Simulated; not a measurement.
# Ba2Cr2O6, r2SCAN +U: a self-consistent calculation at fixed positions

Program: an electronic-structure code (development build), plane waves with its own PAW datasets. The cell is a known structure type with other elements put in, at an estimated volume. It was generated, and needn't be a real material.

## Input

Lengths are in Å, energies in eV and positions fractional. Keys for the starting density, mixing and convergence are left out.

```yaml
crystal:
  lattice:
    - [3.90827193, 3.90827193, 0.0]
    - [3.90827193, -3.90827193, 0.0]
    - [0.0, 0.0, 3.93114234]
  atoms:
    - { symbol: Ba, position: [0.0, 0.0, 0.0] }
    - { symbol: Ba, position: [0.5, 0.5, 0.0] }
    - { symbol: Cr, position: [0.0, 0.5, 0.5021] }
    - { symbol: Cr, position: [0.5, 0.0, 0.5021] }
    - { symbol: O, position: [0.0, 0.5, 0.9847] }
    - { symbol: O, position: [0.5, 0.0, 0.9847] }
    - { symbol: O, position: [0.25, 0.25, 0.513] }
    - { symbol: O, position: [0.75, 0.75, 0.513] }
    - { symbol: O, position: [0.25, 0.75, 0.513] }
    - { symbol: O, position: [0.75, 0.25, 0.513] }
kpoints:
  mp_grid: { grid: [3, 3, 5], shift: [0.0, 0.0, 0.0] }
magnetization:
  spin_polarized: true
scf:
  occupations: { method: fermi_dirac }
hamiltonian:
  pseudopotentials: { kind: paw }
  xc: r2scan
  hubbard:
    projectors: all-electron-ortho-atomic
    sites: [{ species: Cr, l: d, u: 6.75, j: 0.67 }]
basis:
  ecutwfc: 500
```

## Result

- Free energy: -22107.5538 eV per cell, -2210.7554 eV per atom (its zero depends on the PAW datasets)
- Energy extrapolated to zero smearing: -22107.4353 eV per cell
- Valence electrons: 84
- k-points at the start of the run: 9
- Spin: collinear
- Total spin moment of the cell: about 4.0 μB

Electrons near each atom are the smooth valence density's integral over a sphere (radii in Å: Ba 1.40, Cr 1.40, O 0.95). The spheres may overlap, only waves up to 11 Å⁻¹ are summed, and the values aren't ionic charges. The spin moments are the program's own, from other spheres that don't overlap.

| Atom | Electrons | Spin moment, μB |
|---|---|---|
| Ba 1 | 7.47 | -0.02 |
| Ba 2 | 7.47 | -0.02 |
| Cr 3 | 14.20 | 2.27 |
| Cr 4 | 14.20 | 2.27 |
| O 5 | 5.74 | -0.24 |
| O 6 | 5.74 | -0.24 |
| O 7 | 5.74 | -0.24 |
| O 8 | 5.74 | -0.24 |
| O 9 | 5.74 | -0.24 |
| O 10 | 5.74 | -0.24 |

Long-wave Fourier components of the smooth valence density, as the integral over the cell of the density times exp(-iG·r), in electrons:

| h k l | d, Å | Re | Im |
|---|---|---|---|
| 0 0 1 | 3.931 | -21.1 | 2.97 |
| 1 1 0 | 3.908 | -21.2 | 0.00 |
| 1 -1 0 | 3.908 | -21.2 | 0.00 |
| 1 1 1 | 2.772 | 14.7 | -1.07 |
| 1 1 -1 | 2.772 | 14.7 | 1.07 |
| 1 -1 1 | 2.772 | 14.7 | -1.07 |
| 1 -1 -1 | 2.772 | 14.7 | 1.07 |
| 0 2 0 | 2.764 | 14.6 | 0.00 |
| 2 0 0 | 2.764 | 14.6 | 0.00 |
| 0 2 1 | 2.261 | 9.70 | -0.27 |
| 0 2 -1 | 2.261 | 9.70 | 0.27 |
| 2 0 1 | 2.261 | 9.70 | -0.27 |
| 2 0 -1 | 2.261 | 9.70 | 0.27 |
| 0 0 2 | 1.966 | 32.0 | -1.12 |

This state isn't known to be the ground state.
